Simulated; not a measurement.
# Lu4S8Mg2, r2SCAN: a self-consistent calculation at fixed positions

Program: an electronic-structure code (development build), plane waves with its own PAW datasets. The cell matches entry 1536482 of the Crystallography Open Database, at 0.998 times its volume per atom.

## Input

Lengths are in Å, energies in eV and positions fractional. Keys for the starting density, mixing and convergence are left out.

```yaml
crystal:
  lattice:
    - [0.0, 5.470306, 5.470306]
    - [5.470306, 0.0, 5.470306]
    - [5.470306, 5.470306, 0.0]
  atoms:
    - { symbol: Lu, position: [0.625, 0.625, 0.625] }
    - { symbol: Lu, position: [0.125, 0.625, 0.625] }
    - { symbol: Lu, position: [0.625, 0.625, 0.125] }
    - { symbol: Lu, position: [0.625, 0.125, 0.625] }
    - { symbol: S, position: [0.374, 0.374, 0.374] }
    - { symbol: S, position: [0.372, 0.876, 0.876] }
    - { symbol: S, position: [0.374, 0.374, 0.878] }
    - { symbol: S, position: [0.876, 0.372, 0.876] }
    - { symbol: S, position: [0.878, 0.374, 0.374] }
    - { symbol: S, position: [0.876, 0.876, 0.876] }
    - { symbol: S, position: [0.374, 0.878, 0.374] }
    - { symbol: S, position: [0.876, 0.876, 0.372] }
    - { symbol: Mg, position: [0.0, 0.0, 0.0] }
    - { symbol: Mg, position: [0.25, 0.25, 0.25] }
kpoints:
  mp_grid: { grid: [3, 3, 3], shift: [0.0, 0.0, 0.0] }
magnetization:
  spin_polarized: false
scf:
  occupations: { method: fermi_dirac }
  lower_state_search: "off"
hamiltonian:
  pseudopotentials: { kind: paw }
  xc: r2scan
basis:
  ecutwfc: 500
```

## Result

- Free energy: -70103.4210 eV per cell, -5007.3872 eV per atom (its zero depends on the PAW datasets)
- Energy extrapolated to zero smearing: -70103.4210 eV per cell
- Valence electrons: 168
- k-points at the start of the run: 4
- Spin: not polarised

Electrons near each atom are the smooth valence density's integral over a sphere (radii in Å: Lu 1.40, S 1.32, Mg 1.40). The spheres may overlap, only waves up to 11 Å⁻¹ are summed, and the values aren't ionic charges.

| Atom | Electrons |
|---|---|
| Lu 1 | 22.77 |
| Lu 2 | 22.77 |
| Lu 3 | 22.77 |
| Lu 4 | 22.77 |
| S 5 | 5.46 |
| S 6 | 5.46 |
| S 7 | 5.46 |
| S 8 | 5.46 |
| S 9 | 5.46 |
| S 10 | 5.46 |
| S 11 | 5.46 |
| S 12 | 5.46 |
| Mg 13 | 9.27 |
| Mg 14 | 9.27 |

Long-wave Fourier components of the smooth valence density, as its integral over the cell times exp(-iG·r), in electrons:

| h k l | d, Å | Re | Im |
|---|---|---|---|
| 0 0 1 | 6.317 | -22.4 | 22.4 |
| 0 1 0 | 6.317 | -22.4 | 22.4 |
| 1 0 0 | 6.317 | -22.4 | 22.4 |
| 1 1 1 | 6.317 | -22.4 | -22.4 |
| 0 1 -1 | 3.868 | 15.4 | 0.00 |
| 1 0 -1 | 3.868 | 15.4 | 0.00 |
| 1 1 2 | 3.868 | 15.4 | 0.00 |
| 1 2 1 | 3.868 | 15.4 | 0.00 |
| 1 -1 0 | 3.868 | 15.4 | 0.00 |
| 2 1 1 | 3.868 | 15.4 | 0.00 |
| 0 1 2 | 3.299 | 32.9 | 32.9 |
| 0 2 1 | 3.299 | 32.9 | 32.9 |
| 1 0 2 | 3.299 | 32.9 | 32.9 |
| 1 1 -1 | 3.299 | 32.9 | -32.9 |

This state isn't known to be the ground state.
